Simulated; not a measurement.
# Fe2F4, a composed functional: a self-consistent calculation at fixed positions

Program: an electronic-structure code (development build), plane waves with its own PAW datasets. The cell is a known structure type with other elements put in, at an estimated volume. It was generated, and needn't be a real material.

## Input

Lengths are in Å, energies in eV and positions fractional. Keys for the starting density, mixing and convergence are left out.

```yaml
crystal:
  lattice:
    - [4.63652, 0.0, 0.0]
    - [0.0, 4.63652, 0.0]
    - [0.0, 0.0, 3.074992]
  atoms:
    - { symbol: Fe, position: [0.0, 0.0, 0.0], spin: 4.0 }
    - { symbol: Fe, position: [0.5, 0.5, 0.5], spin: -4.0 }
    - { symbol: F, position: [0.3012, 0.3012, 0.0] }
    - { symbol: F, position: [0.1988, 0.8012, 0.5] }
    - { symbol: F, position: [0.6988, 0.6988, 0.0] }
    - { symbol: F, position: [0.8012, 0.1988, 0.5] }
kpoints:
  mp_grid: { grid: [4, 4, 6], shift: [0, 0, 0] }
magnetization:
  spin_polarized: true
scf:
  occupations: { method: fermi_dirac }
hamiltonian:
  pseudopotentials: { kind: paw }
  xc: { preset: r2scan0, exx: 0.363 }
basis:
  ecutwfc: 500
```

## Result

- Free energy: -12208.4138 eV per cell, -2034.7356 eV per atom (its zero depends on the PAW datasets)
- Energy extrapolated to zero smearing: -12208.4138 eV per cell
- Valence electrons: 60
- k-points at the start of the run: 28
- Spin: collinear
- Total spin moment of the cell: about 0.0 μB

Electrons near each atom are the smooth valence density's integral over a sphere (radii in Å: Fe 1.40, F 0.96). The spheres may overlap, only waves up to 11 Å⁻¹ are summed, and the values aren't ionic charges. The spin moments are the program's own, from other spheres that don't overlap.

| Atom | Electrons | Spin moment, μB |
|---|---|---|
| Fe 1 | 15.72 | 3.48 |
| Fe 2 | 15.72 | -3.48 |
| F 3 | 6.85 | -0.01 |
| F 4 | 6.85 | 0.01 |
| F 5 | 6.85 | -0.01 |
| F 6 | 6.85 | 0.01 |

Long-wave Fourier components of the smooth valence density, as its integral over the cell times exp(-iG·r), in electrons:

| h k l | d, Å | Re | Im |
|---|---|---|---|
| 1 1 0 | 3.279 | 25.9 | 0.00 |
| 1 -1 0 | 3.279 | 25.9 | 0.00 |
| 0 1 1 | 2.563 | 14.3 | 0.00 |
| 0 1 -1 | 2.563 | 14.3 | 0.00 |
| 1 0 1 | 2.563 | 14.3 | 0.00 |
| 1 0 -1 | 2.563 | 14.3 | 0.00 |
| 0 2 0 | 2.318 | 4.49 | 0.00 |
| 2 0 0 | 2.318 | 4.49 | 0.00 |
| 1 1 1 | 2.243 | -16.2 | 0.00 |
| 1 1 -1 | 2.243 | -16.2 | 0.00 |
| 1 -1 1 | 2.243 | 16.2 | 0.00 |
| 1 -1 -1 | 2.243 | 16.2 | 0.00 |
| 1 2 0 | 2.074 | 9.79 | 0.00 |
| 1 -2 0 | 2.074 | -9.79 | 0.00 |

This state isn't known to be the ground state. A hybrid can settle in a wrong state on a partly filled d or f shell, so these values are doubtful.
